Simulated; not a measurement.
# K2Zn2Cd2, a composed functional: a self-consistent calculation at fixed positions

Program: an electronic-structure code (development build), plane waves with its own PAW datasets. The cell is a known structure type with other elements put in, at an estimated volume. It was generated, and needn't be a real material.

## Input

Lengths are in Å, energies in eV and positions fractional. Keys for the starting density, mixing and convergence are left out.

```yaml
crystal:
  lattice:
    - [4.421588, 0.0, 0.0]
    - [-2.210794, 3.829212, 0.0]
    - [0.0, 0.0, 10.22614]
  atoms:
    - { symbol: K, position: [0.0, 0.0, 0.0] }
    - { symbol: K, position: [0.0, 0.0, 0.5] }
    - { symbol: Zn, position: [0.3333, 0.6667, 0.75] }
    - { symbol: Zn, position: [0.6666, 0.3333, 0.25] }
    - { symbol: Cd, position: [0.3333, 0.6667, 0.25] }
    - { symbol: Cd, position: [0.6666, 0.3333, 0.75] }
kpoints:
  mp_grid: { grid: [3, 3, 1], shift: [0, 0, 0] }
magnetization:
  spin_polarized: false
scf:
  occupations: { method: fermi_dirac }
hamiltonian:
  pseudopotentials: { kind: paw }
  xc:
    exchange: pbe
    correlation: pbe
    exx: [{ coeff: 0.215, omega: 0.705 }, { coeff: 0.068 }]
basis:
  ecutwfc: 420
```

## Result

The hybrid ran on the mesh above. Its free energy and density were then corrected to a 5×5×2 mesh, by adding the change that a PBE run showed between the two meshes.

- Free energy: -26228.5870 eV per cell, -4371.4312 eV per atom (its zero depends on the PAW datasets)
- Valence electrons: 82
- k-points at the start of the run: 4
- Spin: not polarised

Electrons near each atom are the smooth valence density's integral over a sphere (radii in Å: K 1.40, Zn 1.40, Cd 1.40). The spheres may overlap, only waves up to 11 Å⁻¹ are summed, and the values aren't ionic charges.

| Atom | Electrons |
|---|---|
| K 1 | 7.86 |
| K 2 | 7.86 |
| Zn 3 | 11.24 |
| Zn 4 | 11.24 |
| Cd 5 | 18.85 |
| Cd 6 | 18.85 |

Long-wave Fourier components of the smooth valence density, as its integral over the cell times exp(-iG·r), in electrons:

| h k l | d, Å | Re | Im |
|---|---|---|---|
| 0 0 2 | 5.113 | -41.3 | 0.00 |
| 0 1 0 | 3.829 | -12.7 | 0.00 |
| 1 0 0 | 3.829 | -12.7 | -0.01 |
| 1 -1 0 | 3.829 | -12.7 | -0.01 |
| 0 1 1 | 3.586 | 9.93 | 0.00 |
| 0 1 -1 | 3.586 | -9.93 | 0.00 |
| 1 0 1 | 3.586 | -9.93 | 0.00 |
| 1 0 -1 | 3.586 | 9.93 | 0.00 |
| 1 -1 1 | 3.586 | 9.93 | 0.00 |
| 1 -1 -1 | 3.586 | -9.93 | 0.00 |
| 0 1 2 | 3.065 | 32.4 | 0.00 |
| 0 1 -2 | 3.065 | 32.4 | 0.00 |
| 1 0 2 | 3.065 | 32.4 | 0.01 |
| 1 0 -2 | 3.065 | 32.4 | 0.01 |

This state isn't known to be the ground state.
